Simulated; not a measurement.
# Mo2Br8O2, r2SCAN: a self-consistent calculation at fixed positions

Program: an electronic-structure code (development build), plane waves with its own PAW datasets. The cell is a known structure type with other elements put in, at an estimated volume. It was generated, and needn't be a real material.

## Input

Lengths are in Å, energies in eV and positions fractional. Keys for the starting density, mixing and convergence are left out.

```yaml
crystal:
  lattice:
    - [6.579638, 0.0, 0.0]
    - [-0.374477, 7.602338, 0.0]
    - [-2.196537, -1.860875, 6.9301]
  atoms:
    - { symbol: Mo, position: [0.08, 0.267, 0.202] }
    - { symbol: Mo, position: [0.92, 0.733, 0.798] }
    - { symbol: Br, position: [0.835, 0.108, 0.328] }
    - { symbol: Br, position: [0.165, 0.892, 0.672] }
    - { symbol: Br, position: [0.814, 0.137, 0.88] }
    - { symbol: Br, position: [0.186, 0.863, 0.12] }
    - { symbol: Br, position: [0.364, 0.277, 0.515] }
    - { symbol: Br, position: [0.636, 0.723, 0.485] }
    - { symbol: Br, position: [0.345, 0.313, 0.065] }
    - { symbol: Br, position: [0.655, 0.687, 0.935] }
    - { symbol: O, position: [0.999, 0.488, 0.262] }
    - { symbol: O, position: [0.001, 0.512, 0.738] }
kpoints:
  mp_grid: { grid: [3, 3, 3], shift: [0.0, 0.0, 0.5] }
magnetization:
  spin_polarized: false
scf:
  occupations: { method: gaussian, width: 0.0536 }
  lower_state_search: "off"
hamiltonian:
  pseudopotentials: { kind: paw }
  xc: r2scan
basis:
  ecutwfc: 500
```

## Result

- Free energy: -33419.7285 eV per cell, -2784.9774 eV per atom (its zero depends on the PAW datasets)
- Energy extrapolated to zero smearing: -33419.7285 eV per cell
- Valence electrons: 96
- k-points at the start of the run: 14
- Spin: not polarised

Electrons near each atom are the smooth valence density's integral over a sphere (radii in Å: Mo 1.40, Br 1.40, O 0.95). The spheres may overlap, only waves up to 11 Å⁻¹ are summed, and the values aren't ionic charges.

| Atom | Electrons |
|---|---|
| Mo 1 | 12.92 |
| Mo 2 | 12.92 |
| Br 3 | 6.07 |
| Br 4 | 6.07 |
| Br 5 | 6.11 |
| Br 6 | 6.11 |
| Br 7 | 6.05 |
| Br 8 | 6.05 |
| Br 9 | 6.14 |
| Br 10 | 6.14 |
| O 11 | 5.54 |
| O 12 | 5.54 |

Long-wave Fourier components of the smooth valence density, as its integral over the cell times exp(-iG·r), in electrons:

| h k l | d, Å | Re | Im |
|---|---|---|---|
| 0 1 0 | 7.342 | -3.48 | 0.00 |
| 0 0 1 | 6.930 | 8.24 | 0.00 |
| 1 0 0 | 6.241 | 28.2 | 0.00 |
| 0 1 -1 | 5.854 | 25.3 | 0.00 |
| 1 0 -1 | 5.589 | 18.6 | 0.00 |
| 1 -1 0 | 5.083 | 10.2 | 0.00 |
| 1 1 -1 | 4.668 | 14.4 | 0.00 |
| 0 1 1 | 4.492 | -23.4 | 0.00 |
| 1 1 0 | 4.484 | -15.4 | 0.00 |
| 1 -1 -1 | 4.255 | -19.1 | 0.00 |
| 1 0 1 | 4.050 | -3.84 | 0.00 |
| 1 -1 1 | 3.958 | 20.1 | 0.00 |
| 0 2 0 | 3.671 | -20.0 | 0.00 |
| 0 2 -1 | 3.660 | -10.8 | 0.00 |

This state isn't known to be the ground state.
